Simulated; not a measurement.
# Si2LuPt2Al4Cu2Mg2, r2SCAN: a self-consistent calculation at fixed positions

Program: an electronic-structure code (development build), plane waves with its own PAW datasets. The cell is a stack of two films. It was generated, and needn't be a real material.

## Input

Lengths are in Å, energies in eV and positions fractional. Keys for the starting density, mixing and convergence are left out.

```yaml
crystal:
  lattice:
    - [7.403711, 0.016132, -0.13794]
    - [0.506, 3.919364, 0.091318]
    - [-0.138547, 0.193625, 7.499281]
  atoms:
    - { symbol: Si, position: [0.224989, 0.66088, 0.139751] }
    - { symbol: Si, position: [0.612557, 0.939274, 0.213813] }
    - { symbol: Lu, position: [0.893034, 0.302813, 0.184836] }
    - { symbol: Pt, position: [0.488312, 0.520061, 0.084226] }
    - { symbol: Pt, position: [0.299642, 0.095824, 0.277092] }
    - { symbol: Al, position: [0.308596, 0.859217, 0.554315] }
    - { symbol: Al, position: [0.791915, 0.392726, 0.80735] }
    - { symbol: Al, position: [0.412831, 0.350138, 0.786153] }
    - { symbol: Al, position: [0.916582, 0.917354, 0.573242] }
    - { symbol: Cu, position: [0.094203, 0.397122, 0.665431] }
    - { symbol: Cu, position: [0.615463, 0.889216, 0.716747] }
    - { symbol: Mg, position: [0.115537, 0.869309, 0.879151] }
    - { symbol: Mg, position: [0.606708, 0.385589, 0.469201] }
kpoints:
  mp_grid: { grid: [3, 5, 3], shift: [0.0, 0.0, 0.0] }
magnetization:
  spin_polarized: false
scf:
  occupations: { method: gaussian, width: 0.0194 }
  lower_state_search: "off"
hamiltonian:
  pseudopotentials: { kind: paw }
  xc: r2scan
basis:
  ecutwfc: 500
```

## Result

- Free energy: -60372.0268 eV per cell, -4644.0021 eV per atom (its zero depends on the PAW datasets)
- Energy extrapolated to zero smearing: -60372.0261 eV per cell
- Valence electrons: 139
- k-points at the start of the run: 23
- Spin: not polarised

Electrons near each atom are the smooth valence density's integral over a sphere (radii in Å: Si 1.40, Lu 1.40, Pt 1.40, Al 1.40, Cu 1.40, Mg 1.40). The spheres may overlap, only waves up to 11 Å⁻¹ are summed, and the values aren't ionic charges.

| Atom | Electrons |
|---|---|
| Si 1 | 4.83 |
| Si 2 | 3.88 |
| Lu 3 | 22.90 |
| Pt 4 | 17.66 |
| Pt 5 | 17.56 |
| Al 6 | 2.52 |
| Al 7 | 2.27 |
| Al 8 | 2.41 |
| Al 9 | 2.21 |
| Cu 10 | 18.86 |
| Cu 11 | 18.90 |
| Mg 12 | 9.37 |
| Mg 13 | 9.14 |

Long-wave Fourier components of the smooth valence density, as its integral over the cell times exp(-iG·r), in electrons:

| h k l | d, Å | Re | Im |
|---|---|---|---|
| 0 0 1 | 7.488 | 5.28 | -7.34 |
| 1 0 0 | 7.335 | -4.35 | -2.03 |
| 1 0 -1 | 5.358 | 1.35 | -3.44 |
| 1 0 1 | 5.130 | -1.04 | 2.95 |
| 0 1 0 | 3.914 | -8.68 | -21.0 |
| 0 0 2 | 3.744 | -35.8 | -33.6 |
| 2 0 0 | 3.668 | 14.9 | -17.0 |
| 1 1 0 | 3.659 | -5.99 | -23.9 |
| 0 1 1 | 3.545 | -30.0 | 12.6 |
| 0 1 -1 | 3.398 | 22.9 | 0.92 |
| 1 0 -2 | 3.395 | -21.3 | 4.89 |
| 2 0 -1 | 3.352 | -43.1 | 10.5 |
| 1 1 1 | 3.323 | 0.78 | -30.5 |
| 1 -1 0 | 3.279 | -7.94 | 16.4 |

This state isn't known to be the ground state.
